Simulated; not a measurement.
# Rh4S2, PBE: a self-consistent calculation at fixed positions

Program: an electronic-structure code (development build), plane waves with its own PAW datasets. The cell is a known structure type with other elements put in, at an estimated volume. It was generated, and needn't be a real material.

## Input

Lengths are in Å, energies in eV and positions fractional. Keys for the starting density, mixing and convergence are left out.

```yaml
crystal:
  lattice:
    - [0.0, 3.557814, 3.557814]
    - [3.557814, 0.0, 3.557814]
    - [3.557814, 3.557814, 0.0]
  atoms:
    - { symbol: Rh, position: [0.625, 0.625, 0.625] }
    - { symbol: Rh, position: [0.125, 0.625, 0.625] }
    - { symbol: Rh, position: [0.625, 0.625, 0.125] }
    - { symbol: Rh, position: [0.625, 0.125, 0.625] }
    - { symbol: S, position: [0.0, 0.0, 0.0] }
    - { symbol: S, position: [0.25, 0.25, 0.25] }
kpoints:
  mp_grid: { grid: [5, 5, 5], shift: [0.0, 0.0, 0.0] }
magnetization:
  spin_polarized: false
scf:
  occupations: { method: cold, width: 0.0271 }
  lower_state_search: "off"
hamiltonian:
  pseudopotentials: { kind: paw }
  xc: pbe
basis:
  ecutwfc: 420
```

## Result

- Free energy: -27410.2414 eV per cell, -4568.3736 eV per atom (its zero depends on the PAW datasets)
- Energy extrapolated to zero smearing: -27410.2412 eV per cell
- Valence electrons: 80
- k-points at the start of the run: 10
- Spin: not polarised

Electrons near each atom are the smooth valence density's integral over a sphere (radii in Å: Rh 1.40, S 1.32). The spheres may overlap, only waves up to 11 Å⁻¹ are summed, and the values aren't ionic charges.

| Atom | Electrons |
|---|---|
| Rh 1 | 16.48 |
| Rh 2 | 16.48 |
| Rh 3 | 16.48 |
| Rh 4 | 16.48 |
| S 5 | 5.01 |
| S 6 | 5.01 |

Long-wave Fourier components of the smooth valence density, as its integral over the cell times exp(-iG·r), in electrons:

| h k l | d, Å | Re | Im |
|---|---|---|---|
| 0 0 1 | 4.108 | -14.7 | 14.7 |
| 0 1 0 | 4.108 | -14.7 | 14.7 |
| 1 0 0 | 4.108 | -14.7 | 14.7 |
| 1 1 1 | 4.108 | -14.7 | -14.7 |
| 0 1 -1 | 2.516 | 3.47 | 0.00 |
| 1 0 -1 | 2.516 | 3.47 | 0.00 |
| 1 1 2 | 2.516 | 3.47 | 0.00 |
| 1 2 1 | 2.516 | 3.47 | 0.00 |
| 1 -1 0 | 2.516 | 3.47 | 0.00 |
| 2 1 1 | 2.516 | 3.47 | 0.00 |
| 0 1 2 | 2.145 | 11.5 | 11.5 |
| 0 2 1 | 2.145 | 11.5 | 11.5 |
| 1 0 2 | 2.145 | 11.5 | 11.5 |
| 1 1 -1 | 2.145 | 11.5 | -11.5 |

This state isn't known to be the ground state.
